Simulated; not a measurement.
# Cu5Dy, PBE +U: a self-consistent calculation at fixed positions

Program: an electronic-structure code (development build), plane waves with its own PAW datasets. The cell matches entry 1524135 of the Crystallography Open Database, at 1.021 times its volume per atom.

## Input

Lengths are in Å, energies in eV and positions fractional. Keys for the starting density, mixing and convergence are left out.

```yaml
crystal:
  lattice:
    - [0.0, 3.53825, 3.53825]
    - [3.53825, 0.0, 3.53825]
    - [3.53825, 3.53825, 0.0]
  atoms:
    - { symbol: Cu, position: [0.625, 0.625, 0.625] }
    - { symbol: Cu, position: [0.125, 0.625, 0.625] }
    - { symbol: Cu, position: [0.625, 0.625, 0.125] }
    - { symbol: Cu, position: [0.625, 0.125, 0.625] }
    - { symbol: Dy, position: [0.0, 0.0, 0.0] }
    - { symbol: Cu, position: [0.25, 0.25, 0.25] }
kpoints:
  mp_grid: { grid: [5, 5, 5], shift: [0.0, 0.0, 0.0] }
magnetization:
  spin_polarized: false
scf:
  occupations: { method: gaussian, width: 0.0956 }
hamiltonian:
  pseudopotentials: { kind: paw }
  xc: pbe
  hubbard:
    projectors: all-electron-ortho-atomic
    sites:
      - { species: Cu, l: d, u_eff: 4.69 }
      - { species: Dy, l: f, u_eff: 6.42 }
basis:
  ecutwfc: 420
```

## Result

- Free energy: -43724.0460 eV per cell, -7287.3410 eV per atom (its zero depends on the PAW datasets)
- Energy extrapolated to zero smearing: -43724.0328 eV per cell
- Valence electrons: 115
- k-points at the start of the run: 63 (the crystal's symmetry wasn't imposed)
- Spin: not polarised

Electrons near each atom are the smooth valence density's integral over a sphere (radii in Å: Cu 1.40, Dy 1.40). The spheres may overlap, only waves up to 11 Å⁻¹ are summed, and the values aren't ionic charges.

| Atom | Electrons |
|---|---|
| Cu 1 | 18.67 |
| Cu 2 | 18.67 |
| Cu 3 | 18.67 |
| Cu 4 | 18.67 |
| Dy 5 | 17.92 |
| Cu 6 | 18.18 |

Eigenvalues of the Hubbard occupation matrices (for one spin):

- Cu 1 3d: 0.98 0.98 0.98 0.99 0.99
- Cu 2 3d: 0.98 0.98 0.98 0.99 0.99
- Cu 3 3d: 0.98 0.98 0.98 0.99 0.99
- Cu 4 3d: 0.98 0.98 0.98 0.99 0.99
- Dy 5 4f: 0.00 0.00 0.97 0.99 0.99 0.99 0.99
- Cu 6 3d: 0.98 0.98 0.99 0.99 0.99

Long-wave Fourier components of the smooth valence density, as its integral over the cell times exp(-iG·r), in electrons:

| h k l | d, Å | Re | Im |
|---|---|---|---|
| 0 0 1 | 4.086 | -7.86 | 6.76 |
| 0 1 0 | 4.086 | -7.86 | 6.76 |
| 1 0 0 | 4.086 | -7.86 | 6.76 |
| 1 1 1 | 4.086 | -7.86 | -6.76 |
| 0 1 1 | 3.538 | -1.49 | 0.00 |
| 1 0 1 | 3.538 | -1.47 | 0.00 |
| 1 1 0 | 3.538 | -1.49 | 0.00 |
| 0 1 -1 | 2.502 | 24.4 | 0.00 |
| 1 0 -1 | 2.502 | 24.3 | 0.00 |
| 1 1 2 | 2.502 | 24.4 | 0.00 |
| 1 2 1 | 2.502 | 24.3 | 0.00 |
| 1 -1 0 | 2.502 | 24.4 | 0.00 |
| 2 1 1 | 2.502 | 24.4 | 0.00 |
| 0 1 2 | 2.134 | 26.4 | 28.9 |

This state isn't known to be the ground state.
